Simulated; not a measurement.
# Ru4La2, a composed functional: a self-consistent calculation at fixed positions

Program: an electronic-structure code (development build), plane waves with its own PAW datasets. The cell is strained, with displaced atoms. It was generated, and needn't be a real material.

## Input

Lengths are in Å, energies in eV and positions fractional. Keys for the starting density, mixing and convergence are left out.

```yaml
crystal:
  lattice:
    - [0.103331, 3.817373, 3.729373]
    - [3.812144, 0.05765, 3.775054]
    - [3.842111, 3.893022, 0.027683]
  atoms:
    - { symbol: Ru, position: [0.635748, 0.637419, 0.632016], spin: 2.0 }
    - { symbol: Ru, position: [0.133125, 0.616447, 0.61044], spin: 2.0 }
    - { symbol: Ru, position: [0.62633, 0.632355, 0.119333], spin: 2.0 }
    - { symbol: Ru, position: [0.680489, 0.11715, 0.588063], spin: 2.0 }
    - { symbol: La, position: [0.039826, 0.055763, 0.959279], spin: 0.0 }
    - { symbol: La, position: [0.236312, 0.284419, 0.237634], spin: 0.0 }
kpoints:
  mp_grid: { grid: [3, 3, 3], shift: [0, 0, 0] }
magnetization:
  spin_polarized: true
scf:
  occupations: { method: fermi_dirac }
hamiltonian:
  pseudopotentials: { kind: paw }
  xc: { exchange: pbesol, correlation: pbesol, exx: { coeff: 0.119 } }
basis:
  ecutwfc: 420
```

## Result

The hybrid ran on the mesh above. Its free energy and density were then corrected to a 4×4×4 mesh, by adding the change that a PBEsol run showed between the two meshes.

- Free energy: -35650.7852 eV per cell, -5941.7975 eV per atom (its zero depends on the PAW datasets)
- Valence electrons: 86
- k-points at the start of the run: 14
- Spin: collinear
- Total spin moment of the cell: about -0.8 μB

Electrons near each atom are the smooth valence density's integral over a sphere (radii in Å: Ru 1.40, La 1.40). The spheres may overlap, only waves up to 11 Å⁻¹ are summed, and the values aren't ionic charges. The spin moments are the program's own, from other spheres that don't overlap.

| Atom | Electrons | Spin moment, μB |
|---|---|---|
| Ru 1 | 15.34 | -0.21 |
| Ru 2 | 15.42 | -0.17 |
| Ru 3 | 15.33 | -0.26 |
| Ru 4 | 15.36 | -0.20 |
| La 5 | 8.51 | 0.02 |
| La 6 | 8.46 | 0.02 |

Long-wave Fourier components of the smooth valence density, as its integral over the cell times exp(-iG·r), in electrons:

| h k l | d, Å | Re | Im |
|---|---|---|---|
| 1 1 1 | 4.436 | -9.45 | -15.2 |
| 0 0 1 | 4.392 | -12.6 | 10.4 |
| 0 1 0 | 4.349 | -11.8 | 9.92 |
| 1 0 0 | 4.278 | -6.90 | 12.1 |
| 1 0 1 | 3.825 | -3.35 | -0.77 |
| 0 1 1 | 3.773 | -2.79 | 0.00 |
| 1 1 0 | 3.738 | 0.12 | -2.84 |
| 1 1 2 | 2.735 | 6.54 | 4.80 |
| 1 2 1 | 2.682 | 5.62 | 0.27 |
| 0 1 -1 | 2.680 | 5.74 | -1.11 |
| 2 1 1 | 2.666 | 5.23 | -3.52 |
| 1 -1 0 | 2.640 | 6.60 | 5.83 |
| 1 0 -1 | 2.630 | 4.34 | -4.72 |
| 2 1 2 | 2.322 | 12.6 | -13.0 |

This state isn't known to be the ground state.
